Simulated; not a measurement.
# IrO6Ba2Sr, PBE: a self-consistent calculation at fixed positions

Program: an electronic-structure code (development build), plane waves with its own PAW datasets. The cell is strained, with displaced atoms. It was generated, and needn't be a real material.

## Input

Lengths are in Å, energies in eV and positions fractional. Keys for the starting density, mixing and convergence are left out.

```yaml
crystal:
  lattice:
    - [5.749586, 0.334164, -0.009344]
    - [3.12376, 5.735313, -0.10781]
    - [2.921284, 1.906023, 5.112976]
  atoms:
    - { symbol: Ir, position: [0.50838, 0.506766, 0.487091] }
    - { symbol: O, position: [0.720881, 0.740205, 0.260926] }
    - { symbol: O, position: [0.275441, 0.730184, 0.720184] }
    - { symbol: O, position: [0.701479, 0.283094, 0.737411] }
    - { symbol: O, position: [0.288972, 0.30151, 0.704889] }
    - { symbol: O, position: [0.270059, 0.762905, 0.274307] }
    - { symbol: O, position: [0.724473, 0.288501, 0.268313] }
    - { symbol: Ba, position: [0.227, 0.272313, 0.271135] }
    - { symbol: Ba, position: [0.76258, 0.740064, 0.739284] }
    - { symbol: Sr, position: [0.985618, 0.00183, 0.002192] }
kpoints:
  mp_grid: { grid: [4, 4, 4], shift: [0.5, 0.0, 0.5] }
magnetization:
  spin_polarized: false
scf:
  occupations: { method: fermi_dirac }
  lower_state_search: "off"
hamiltonian:
  pseudopotentials: { kind: paw }
  xc: pbe
basis:
  ecutwfc: 420
```

## Result

- Free energy: -30787.8027 eV per cell, -3078.7803 eV per atom (its zero depends on the PAW datasets)
- Energy extrapolated to zero smearing: -30787.6633 eV per cell
- Valence electrons: 83
- k-points at the start of the run: 32
- Spin: not polarised

Electrons near each atom are the smooth valence density's integral over a sphere (radii in Å: Ir 1.40, O 0.95, Ba 1.40, Sr 1.40). The spheres may overlap, only waves up to 11 Å⁻¹ are summed, and the values aren't ionic charges.

| Atom | Electrons |
|---|---|
| Ir 1 | 16.83 |
| O 2 | 5.63 |
| O 3 | 5.62 |
| O 4 | 5.69 |
| O 5 | 5.66 |
| O 6 | 5.67 |
| O 7 | 5.65 |
| Ba 8 | 7.33 |
| Ba 9 | 7.32 |
| Sr 10 | 8.27 |

Long-wave Fourier components of the smooth valence density, as its integral over the cell times exp(-iG·r), in electrons:

| h k l | d, Å | Re | Im |
|---|---|---|---|
| 0 1 0 | 5.284 | -12.5 | 1.12 |
| 0 0 1 | 5.149 | -12.4 | -1.38 |
| 1 1 1 | 4.988 | -12.4 | 1.12 |
| 1 0 0 | 4.644 | -11.0 | 1.20 |
| 1 1 0 | 4.431 | 19.3 | -0.24 |
| 0 1 1 | 4.418 | 19.2 | -0.83 |
| 1 0 1 | 4.155 | 18.9 | 1.51 |
| 1 2 1 | 3.260 | 14.8 | -0.77 |
| 0 1 -1 | 3.230 | 14.7 | 0.89 |
| 1 1 2 | 3.088 | 13.7 | 1.89 |
| 1 0 -1 | 3.011 | 12.9 | 2.25 |
| 1 -1 0 | 2.969 | 12.7 | -0.78 |
| 2 1 1 | 2.864 | 12.8 | 0.54 |
| 1 2 0 | 2.804 | -0.47 | 0.16 |

This state isn't known to be the ground state.
